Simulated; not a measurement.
# SnZnN4S4C4, PBE: a self-consistent calculation at fixed positions

Program: an electronic-structure code (development build), plane waves with its own PAW datasets. The cell is a crystal's, with a point defect. It was generated, and needn't be a real material.

## Input

Lengths are in Å, energies in eV and positions fractional. Keys for the starting density, mixing and convergence are left out.

```yaml
crystal:
  lattice:
    - [5.655636, -0.030644, 0.088345]
    - [-0.312138, 4.848851, 0.011775]
    - [2.032784, 1.341163, 10.004853]
  atoms:
    - { symbol: Sn, position: [0.170601, 0.145655, 0.26429] }
    - { symbol: Zn, position: [0.827922, 0.838779, 0.737573] }
    - { symbol: "N", position: [0.784033, 0.074946, 0.900577] }
    - { symbol: "N", position: [0.247458, 0.940479, 0.088357] }
    - { symbol: "N", position: [0.392889, 0.84793, 0.356449] }
    - { symbol: "N", position: [0.594946, 0.164962, 0.650486] }
    - { symbol: S, position: [0.858655, 0.744411, 0.405189] }
    - { symbol: S, position: [0.137752, 0.266587, 0.594262] }
    - { symbol: C, position: [0.616595, 0.800456, 0.363269] }
    - { symbol: C, position: [0.390429, 0.188776, 0.623909] }
    - { symbol: C, position: [0.76191, 0.24239, 0.990062] }
    - { symbol: C, position: [0.253783, 0.794603, 0.994979] }
    - { symbol: S, position: [0.715661, 0.369823, 0.120639] }
    - { symbol: S, position: [0.295095, 0.617282, 0.869299] }
kpoints:
  mp_grid: { grid: [3, 4, 2], shift: [0.5, 0.0, 0.0] }
magnetization:
  spin_polarized: false
scf:
  occupations: { method: fermi_dirac }
  lower_state_search: "off"
hamiltonian:
  pseudopotentials: { kind: paw }
  xc: pbe
basis:
  ecutwfc: 420
```

## Result

- Free energy: -15485.1790 eV per cell, -1106.0842 eV per atom (its zero depends on the PAW datasets)
- Energy extrapolated to zero smearing: -15485.1616 eV per cell
- Valence electrons: 86
- k-points at the start of the run: 14
- Spin: not polarised

Electrons near each atom are the smooth valence density's integral over a sphere (radii in Å: Sn 1.40, Zn 1.40, N 1.02, S 1.32, C 1.06). The spheres may overlap, only waves up to 11 Å⁻¹ are summed, and the values aren't ionic charges.

| Atom | Electrons |
|---|---|
| Sn 1 | 12.14 |
| Zn 2 | 10.74 |
| N 3 | 5.04 |
| N 4 | 5.18 |
| N 5 | 5.03 |
| N 6 | 5.09 |
| S 7 | 5.83 |
| S 8 | 5.70 |
| C 9 | 4.49 |
| C 10 | 4.64 |
| C 11 | 4.61 |
| C 12 | 4.53 |
| S 13 | 5.84 |
| S 14 | 5.59 |

Long-wave Fourier components of the smooth valence density, as its integral over the cell times exp(-iG·r), in electrons:

| h k l | d, Å | Re | Im |
|---|---|---|---|
| 0 0 1 | 9.967 | 1.24 | -0.83 |
| 1 0 0 | 5.502 | 2.98 | -0.97 |
| 1 0 1 | 5.345 | -13.4 | 0.06 |
| 0 0 2 | 4.984 | -10.7 | 1.30 |
| 0 1 0 | 4.801 | 21.0 | -1.11 |
| 0 1 1 | 4.579 | -5.77 | -1.84 |
| 1 0 -1 | 4.419 | 16.0 | 0.75 |
| 1 0 2 | 4.185 | -6.62 | 0.79 |
| 0 1 -1 | 4.109 | 2.82 | 0.79 |
| 1 -1 0 | 3.807 | 7.08 | -1.04 |
| 0 1 2 | 3.724 | -25.1 | -0.17 |
| 1 -1 1 | 3.610 | -18.9 | -0.27 |
| 1 1 1 | 3.535 | -7.76 | -0.93 |
| 1 -1 -1 | 3.504 | -4.70 | 0.24 |

This state isn't known to be the ground state.
